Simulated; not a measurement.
# Sb4Th2, PBE: a self-consistent calculation at fixed positions

Program: an electronic-structure code (development build), plane waves with its own PAW datasets. The cell is strained, with displaced atoms. It was generated, and needn't be a real material.

## Input

Lengths are in Å, energies in eV and positions fractional. Keys for the starting density, mixing and convergence are left out.

```yaml
crystal:
  lattice:
    - [4.31509, 0.010196, 0.00735]
    - [0.010196, 4.371698, -0.08982]
    - [0.015487, -0.189256, 9.428605]
  atoms:
    - { symbol: Sb, position: [0.962036, 0.981019, 0.99751] }
    - { symbol: Sb, position: [0.539708, 0.450141, 0.998731] }
    - { symbol: Th, position: [0.010369, 0.504998, 0.277885] }
    - { symbol: Th, position: [0.476748, 0.01839, 0.737847] }
    - { symbol: Sb, position: [0.005118, 0.542808, 0.626475] }
    - { symbol: Sb, position: [0.466391, 0.008712, 0.355731] }
kpoints:
  mp_grid: { grid: [4, 4, 2], shift: [0.0, 0.0, 0.5] }
magnetization:
  spin_polarized: false
scf:
  occupations: { method: fermi_dirac }
  lower_state_search: "off"
hamiltonian:
  pseudopotentials: { kind: paw }
  xc: pbe
basis:
  ecutwfc: 420
```

## Result

- Free energy: -52409.2422 eV per cell, -8734.8737 eV per atom (its zero depends on the PAW datasets)
- Energy extrapolated to zero smearing: -52409.1980 eV per cell
- Valence electrons: 84
- k-points at the start of the run: 16
- Spin: not polarised

Electrons near each atom are the smooth valence density's integral over a sphere (radii in Å: Sb 1.40, Th 1.40). The spheres may overlap, only waves up to 11 Å⁻¹ are summed, and the values aren't ionic charges.

| Atom | Electrons |
|---|---|
| Sb 1 | 13.20 |
| Sb 2 | 13.22 |
| Th 3 | 8.53 |
| Th 4 | 8.53 |
| Sb 5 | 13.22 |
| Sb 6 | 13.26 |

Long-wave Fourier components of the smooth valence density, as its integral over the cell times exp(-iG·r), in electrons:

| h k l | d, Å | Re | Im |
|---|---|---|---|
| 0 0 1 | 9.423 | 6.87 | -0.58 |
| 0 0 2 | 4.711 | 6.42 | 1.62 |
| 0 1 0 | 4.369 | 0.82 | -0.29 |
| 1 0 0 | 4.315 | 0.33 | 1.27 |
| 0 1 -1 | 4.027 | 3.39 | 0.36 |
| 1 0 1 | 3.928 | -2.77 | 11.5 |
| 1 0 -1 | 3.918 | -0.49 | 2.39 |
| 0 1 1 | 3.904 | 0.04 | -7.94 |
| 0 1 -2 | 3.270 | -4.90 | -17.8 |
| 1 0 2 | 3.188 | 3.73 | -10.2 |
| 1 0 -2 | 3.177 | 0.68 | 21.9 |
| 0 0 3 | 3.141 | 36.4 | 2.77 |
| 0 1 2 | 3.141 | 1.06 | 14.7 |
| 1 1 0 | 3.078 | -7.88 | 5.32 |

This state isn't known to be the ground state.
